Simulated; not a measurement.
# S2Ge2Zr2, a composed functional: a self-consistent calculation at fixed positions

Program: an electronic-structure code (development build), plane waves with its own PAW datasets. The cell is a known structure type with other elements put in, then strained and with its atoms displaced. It was generated, and needn't be a real material.

## Input

Lengths are in Å, energies in eV and positions fractional. Keys for the starting density, mixing and convergence are left out.

```yaml
crystal:
  lattice:
    - [3.555509, 0.003232, 0.00683]
    - [0.003232, 3.526987, -0.002948]
    - [0.015178, -0.00655, 7.897407]
  atoms:
    - { symbol: S, position: [0.051614, 0.498078, 0.63855] }
    - { symbol: S, position: [0.505337, 0.051492, 0.39938] }
    - { symbol: Ge, position: [0.986757, 0.042996, 0.98761] }
    - { symbol: Ge, position: [0.442658, 0.546474, 0.011988] }
    - { symbol: Zr, position: [0.987784, 0.526251, 0.281733] }
    - { symbol: Zr, position: [0.529701, 0.960394, 0.743019] }
kpoints:
  mp_grid: { grid: [5, 5, 3], shift: [0.5, 0.0, 0.0] }
magnetization:
  spin_polarized: false
scf:
  occupations: { method: fermi_dirac, width: 0.0228 }
  lower_state_search: "off"
hamiltonian:
  pseudopotentials: { kind: paw }
  xc: { exchange: b88, correlation: pbe }
basis:
  ecutwfc: 420
```

## Result

- Free energy: -18823.3172 eV per cell, -3137.2195 eV per atom (its zero depends on the PAW datasets)
- Energy extrapolated to zero smearing: -18823.3168 eV per cell
- Valence electrons: 64
- k-points at the start of the run: 38
- Spin: not polarised

Electrons near each atom are the smooth valence density's integral over a sphere (radii in Å: S 1.32, Ge 1.40, Zr 1.40). The spheres may overlap, only waves up to 11 Å⁻¹ are summed, and the values aren't ionic charges.

| Atom | Electrons |
|---|---|
| S 1 | 5.53 |
| S 2 | 5.50 |
| Ge 3 | 13.49 |
| Ge 4 | 13.48 |
| Zr 5 | 10.06 |
| Zr 6 | 10.33 |

Long-wave Fourier components of the smooth valence density, as its integral over the cell times exp(-iG·r), in electrons:

| h k l | d, Å | Re | Im |
|---|---|---|---|
| 0 0 1 | 7.897 | 15.9 | 1.17 |
| 0 0 2 | 3.949 | 7.57 | 2.26 |
| 1 0 0 | 3.555 | 0.52 | -1.96 |
| 0 1 0 | 3.527 | -0.19 | 2.03 |
| 1 0 1 | 3.247 | -0.06 | -9.56 |
| 1 0 -1 | 3.237 | 0.45 | 4.87 |
| 0 1 -1 | 3.222 | 1.39 | -9.25 |
| 0 1 1 | 3.218 | 0.00 | 10.7 |
| 1 0 2 | 2.647 | -1.54 | -2.52 |
| 1 0 -2 | 2.637 | 1.35 | -4.59 |
| 0 1 -2 | 2.633 | -0.46 | -6.25 |
| 0 0 3 | 2.632 | 23.1 | -1.62 |
| 0 1 2 | 2.628 | 1.83 | 2.23 |
| 1 1 0 | 2.506 | 4.46 | 0.30 |

This state isn't known to be the ground state.
